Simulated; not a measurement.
# Cs2Cd2N6O12, a composed functional: a self-consistent calculation at fixed positions

Program: an electronic-structure code (development build), plane waves with its own PAW datasets. The cell is strained, with displaced atoms. It was generated, and needn't be a real material.

## Input

Lengths are in Å, energies in eV and positions fractional. Keys for the starting density, mixing and convergence are left out.

```yaml
crystal:
  lattice:
    - [11.01911, -0.03196, 0.031874]
    - [-0.01598, 5.450496, -0.030237]
    - [0.015937, -0.030237, 5.385823]
  atoms:
    - { symbol: Cs, position: [0.998716, 0.002815, 0.013277] }
    - { symbol: Cs, position: [0.497807, 0.018289, 0.000235] }
    - { symbol: Cd, position: [0.248759, 0.513138, 0.508989] }
    - { symbol: Cd, position: [0.730038, 0.494789, 0.508523] }
    - { symbol: "N", position: [0.006144, 0.502052, 0.491513] }
    - { symbol: "N", position: [0.499117, 0.501683, 0.485279] }
    - { symbol: "N", position: [0.242549, 0.993487, 0.525788] }
    - { symbol: "N", position: [0.750304, 0.994524, 0.498828] }
    - { symbol: "N", position: [0.253045, 0.541394, 0.007154] }
    - { symbol: "N", position: [0.753372, 0.522312, 0.006589] }
    - { symbol: O, position: [0.997536, 0.246714, 0.505615] }
    - { symbol: O, position: [0.500066, 0.257135, 0.515887] }
    - { symbol: O, position: [0.015832, 0.745962, 0.519044] }
    - { symbol: O, position: [0.490539, 0.757189, 0.505748] }
    - { symbol: O, position: [0.253409, 0.993829, 0.229688] }
    - { symbol: O, position: [0.750436, 0.994496, 0.225911] }
    - { symbol: O, position: [0.243572, 0.998416, 0.777186] }
    - { symbol: O, position: [0.74936, 0.010021, 0.763089] }
    - { symbol: O, position: [0.112858, 0.521352, 0.995262] }
    - { symbol: O, position: [0.616713, 0.500882, 0.017706] }
    - { symbol: O, position: [0.379317, 0.485357, 0.020623] }
    - { symbol: O, position: [0.880192, 0.520208, 0.987053] }
kpoints:
  mp_grid: { grid: [2, 4, 4], shift: [0.5, 0.0, 0.5] }
magnetization:
  spin_polarized: false
scf:
  occupations: { method: fermi_dirac }
  lower_state_search: "off"
hamiltonian:
  pseudopotentials: { kind: paw }
  xc: { exchange: rpbe, correlation: lda }
total_charge: -1
basis:
  ecutwfc: 420
```

## Result

- Free energy: -37348.2358 eV per cell, -1697.6471 eV per atom (its zero depends on the PAW datasets)
- Energy extrapolated to zero smearing: -37347.7742 eV per cell
- Valence electrons: 161
- k-points at the start of the run: 16
- Spin: not polarised

Electrons near each atom are the smooth valence density's integral over a sphere (radii in Å: Cs 1.40, Cd 1.40, N 1.02, O 0.95). The spheres may overlap, only waves up to 11 Å⁻¹ are summed, and the values aren't ionic charges.

| Atom | Electrons |
|---|---|
| Cs 1 | 6.79 |
| Cs 2 | 6.79 |
| Cd 3 | 18.52 |
| Cd 4 | 18.53 |
| N 5 | 5.27 |
| N 6 | 5.29 |
| N 7 | 4.98 |
| N 8 | 4.98 |
| N 9 | 4.86 |
| N 10 | 4.95 |
| O 11 | 5.62 |
| O 12 | 5.72 |
| O 13 | 5.71 |
| O 14 | 5.63 |
| O 15 | 5.43 |
| O 16 | 5.53 |
| O 17 | 5.69 |
| O 18 | 5.59 |
| O 19 | 5.49 |
| O 20 | 5.50 |
| O 21 | 5.61 |
| O 22 | 5.62 |

Long-wave Fourier components of the smooth valence density, as its integral over the cell times exp(-iG·r), in electrons:

| h k l | d, Å | Re | Im |
|---|---|---|---|
| 1 0 0 | 11.019 | -1.82 | -1.18 |
| 2 0 0 | 5.509 | -28.5 | -5.14 |
| 0 1 0 | 5.450 | -30.4 | 3.33 |
| 0 0 1 | 5.386 | -27.4 | 1.72 |
| 1 -1 0 | 4.896 | -1.23 | -1.94 |
| 1 1 0 | 4.874 | 5.65 | 1.97 |
| 1 0 1 | 4.850 | 2.35 | 2.03 |
| 1 0 -1 | 4.827 | 1.56 | -0.76 |
| 2 -1 0 | 3.886 | 9.20 | 7.14 |
| 2 1 0 | 3.864 | 11.0 | 0.43 |
| 2 0 1 | 3.862 | 12.5 | 3.90 |
| 0 1 -1 | 3.852 | 14.9 | 0.65 |
| 2 0 -1 | 3.840 | 10.7 | 6.78 |
| 0 1 1 | 3.810 | 15.6 | 0.71 |

This state isn't known to be the ground state.
